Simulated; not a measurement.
# Zr4Bi2, PBE: a self-consistent calculation at fixed positions

Program: an electronic-structure code (development build), plane waves with its own PAW datasets. The cell is a known structure type with other elements put in, at an estimated volume. It was generated, and needn't be a real material.

## Input

Lengths are in Å, energies in eV and positions fractional. Keys for the starting density, mixing and convergence are left out.

```yaml
crystal:
  lattice:
    - [2.47945, 4.294533, 0.0]
    - [-2.47945, 4.294533, 0.0]
    - [0.0, 0.0, 6.123164]
  atoms:
    - { symbol: Zr, position: [0.0, 0.0, 0.0] }
    - { symbol: Zr, position: [0.0, 0.0, 0.5] }
    - { symbol: Bi, position: [0.3333, 0.3334, 0.25] }
    - { symbol: Bi, position: [0.6666, 0.6667, 0.75] }
    - { symbol: Zr, position: [0.3333, 0.3334, 0.75] }
    - { symbol: Zr, position: [0.6666, 0.6667, 0.25] }
kpoints:
  mp_grid: { grid: [4, 4, 3], shift: [0.0, 0.0, 0.5] }
magnetization:
  spin_polarized: false
scf:
  occupations: { method: fermi_dirac }
  lower_state_search: "off"
hamiltonian:
  pseudopotentials: { kind: paw }
  xc: pbe
basis:
  ecutwfc: 420
```

## Result

- Free energy: -41529.5049 eV per cell, -6921.5841 eV per atom (its zero depends on the PAW datasets)
- Energy extrapolated to zero smearing: -41529.4095 eV per cell
- Valence electrons: 78
- k-points at the start of the run: 14
- Spin: not polarised

Electrons near each atom are the smooth valence density's integral over a sphere (radii in Å: Zr 1.40, Bi 1.40). The spheres may overlap, only waves up to 11 Å⁻¹ are summed, and the values aren't ionic charges.

| Atom | Electrons |
|---|---|
| Zr 1 | 10.15 |
| Zr 2 | 10.15 |
| Bi 3 | 13.16 |
| Bi 4 | 13.16 |
| Zr 5 | 10.21 |
| Zr 6 | 10.21 |

Long-wave Fourier components of the smooth valence density, as its integral over the cell times exp(-iG·r), in electrons:

| h k l | d, Å | Re | Im |
|---|---|---|---|
| 0 1 0 | 4.295 | -2.34 | 0.01 |
| 1 0 0 | 4.295 | -2.34 | -0.01 |
| 1 1 0 | 4.295 | -2.33 | 0.00 |
| 0 1 1 | 3.516 | -3.78 | 0.00 |
| 0 1 -1 | 3.516 | 3.78 | 0.00 |
| 1 0 1 | 3.516 | -3.78 | 0.00 |
| 1 0 -1 | 3.516 | 3.78 | 0.00 |
| 1 1 1 | 3.516 | 3.78 | 0.00 |
| 1 1 -1 | 3.516 | -3.78 | 0.00 |
| 0 0 2 | 3.062 | -16.4 | 0.00 |
| 0 1 2 | 2.493 | 20.1 | 0.00 |
| 0 1 -2 | 2.493 | 20.1 | 0.00 |
| 1 0 2 | 2.493 | 20.1 | 0.00 |
| 1 0 -2 | 2.493 | 20.1 | 0.00 |

This state isn't known to be the ground state.
